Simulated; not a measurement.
# Rb2, a composed functional: a self-consistent calculation at fixed positions

Program: an electronic-structure code (development build), plane waves with its own PAW datasets. The system is an isolated atom, molecule or cluster in a periodic box.

## Input

Lengths are in Å, energies in eV and positions fractional. Keys for the starting density, mixing and convergence are left out.

```yaml
crystal:
  lattice:
    - [15.562873, 0.0, 0.0]
    - [0.0, 15.602306, 0.0]
    - [0.0, 0.0, 12.614154]
  atoms:
    - { symbol: Rb, position: [0.976457, 0.016798, 0.697837] }
    - { symbol: Rb, position: [0.257453, 0.775884, 0.863899] }
kpoints:
  mp_grid: { grid: [1, 1, 1], shift: [0.0, 0.0, 0.0] }
magnetization:
  spin_polarized: false
scf:
  occupations: { method: cold, width: 0.016 }
  lower_state_search: "off"
hamiltonian:
  pseudopotentials: { kind: paw }
  xc: { exchange: { rpw86: 0.82, rpbe: 0.18 }, correlation: vwn5 }
basis:
  ecutwfc: 420
```

## Result

- Free energy: -6681.6426 eV per cell, -3340.8213 eV per atom (its zero depends on the PAW datasets)
- Energy extrapolated to zero smearing: -6681.6426 eV per cell
- Valence electrons: 18
- k-points at the start of the run: 1
- Spin: not polarised

Electrons near each atom are the smooth valence density's integral over a sphere (radii in Å: Rb 1.40). The spheres may overlap, only waves up to 11 Å⁻¹ are summed, and the values aren't ionic charges.

| Atom | Electrons |
|---|---|
| Rb 1 | 7.40 |
| Rb 2 | 7.40 |

Long-wave Fourier components of the smooth valence density, as its integral over the cell times exp(-iG·r), in electrons:

| h k l | d, Å | Re | Im |
|---|---|---|---|
| 0 1 0 | 15.602 | 10.0 | 7.63 |
| 1 0 0 | 15.563 | 8.17 | -7.38 |
| 0 0 1 | 12.614 | 2.82 | 14.3 |
| 1 1 0 | 11.018 | 16.3 | -1.37 |
| 1 -1 0 | 11.018 | -0.17 | 0.92 |
| 0 1 1 | 9.809 | -6.96 | 14.1 |
| 0 1 -1 | 9.809 | 3.58 | -3.17 |
| 1 0 1 | 9.800 | 2.26 | 1.69 |
| 1 0 -1 | 9.800 | -7.80 | -13.0 |
| 1 1 1 | 8.298 | 3.42 | 12.0 |
| 1 1 -1 | 8.298 | 1.59 | -14.3 |
| 1 -1 1 | 8.298 | -8.46 | 0.08 |
| 1 -1 -1 | 8.298 | -6.41 | -2.55 |
| 0 2 0 | 7.801 | 0.26 | 0.96 |

This state isn't known to be the ground state.
